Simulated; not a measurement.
# O2LiCr, r2SCAN0: a self-consistent calculation at fixed positions

Program: an electronic-structure code (development build), plane waves with its own PAW datasets. The cell is strained, with displaced atoms. It was generated, and needn't be a real material.

## Input

Lengths are in Å, energies in eV and positions fractional. Keys for the starting density, mixing and convergence are left out.

```yaml
crystal:
  lattice:
    - [2.970187, 0.059694, 0.047651]
    - [-1.433397, 2.466398, -0.053873]
    - [0.04455, -1.721692, 5.099327]
  atoms:
    - { symbol: O, position: [0.243993, 0.483993, 0.755784], spin: 0.0 }
    - { symbol: O, position: [0.747459, 0.454936, 0.281069], spin: 0.0 }
    - { symbol: Li, position: [0.04347, 0.031763, 0.007785], spin: 0.0 }
    - { symbol: Cr, position: [0.49874, 0.949047, 0.487504], spin: 3.0 }
kpoints:
  mp_grid: { grid: [4, 5, 2], shift: [0, 0, 0] }
magnetization:
  spin_polarized: true
scf:
  occupations: { method: fermi_dirac }
hamiltonian:
  pseudopotentials: { kind: paw }
  xc: r2scan0
basis:
  ecutwfc: 500
```

## Result

The hybrid ran on the mesh above. Its free energy and density were then corrected to a 7×8×4 mesh, by adding the change that an r2SCAN run showed between the two meshes.

- Free energy: -4726.6689 eV per cell, -1181.6672 eV per atom (its zero depends on the PAW datasets)
- Valence electrons: 29
- k-points at the start of the run: 22
- Spin: collinear
- Total spin moment of the cell: about 3.0 μB

Electrons near each atom are the smooth valence density's integral over a sphere (radii in Å: O 0.95, Li 1.40, Cr 1.40). The spheres may overlap, only waves up to 11 Å⁻¹ are summed, and the values aren't ionic charges. The spin moments are the program's own, from other spheres that don't overlap.

| Atom | Electrons | Spin moment, μB |
|---|---|---|
| O 1 | 5.70 | 0.01 |
| O 2 | 5.82 | 0.03 |
| Li 3 | 3.26 | 0.00 |
| Cr 4 | 13.68 | 2.46 |

Long-wave Fourier components of the smooth valence density, as the integral over the cell of the density times exp(-iG·r), in electrons:

| h k l | d, Å | Re | Im |
|---|---|---|---|
| 0 0 1 | 5.076 | -10.1 | -0.85 |
| 1 0 0 | 2.567 | -6.56 | -0.51 |
| 0 0 2 | 2.538 | 2.13 | 2.97 |
| 0 1 -1 | 2.471 | -4.86 | -1.81 |
| 1 -1 0 | 2.456 | -6.73 | 2.44 |
| 1 0 -1 | 2.447 | 1.95 | -2.06 |
| 1 -1 1 | 2.408 | 2.13 | 0.06 |
| 0 1 0 | 2.353 | 1.69 | 0.69 |
| 1 0 1 | 2.162 | 15.3 | -0.46 |
| 0 1 -2 | 2.110 | 14.2 | 3.57 |
| 1 -1 -1 | 2.056 | 14.1 | -2.95 |
| 1 -1 2 | 1.973 | -3.56 | 0.19 |
| 1 0 -2 | 1.961 | -4.10 | 0.91 |
| 0 1 1 | 1.907 | -4.44 | -2.79 |

This state isn't known to be the ground state. The atoms' spin moments are those before the correction to the finer mesh. A hybrid can settle in a wrong state on a partly filled d or f shell, so these values are doubtful.
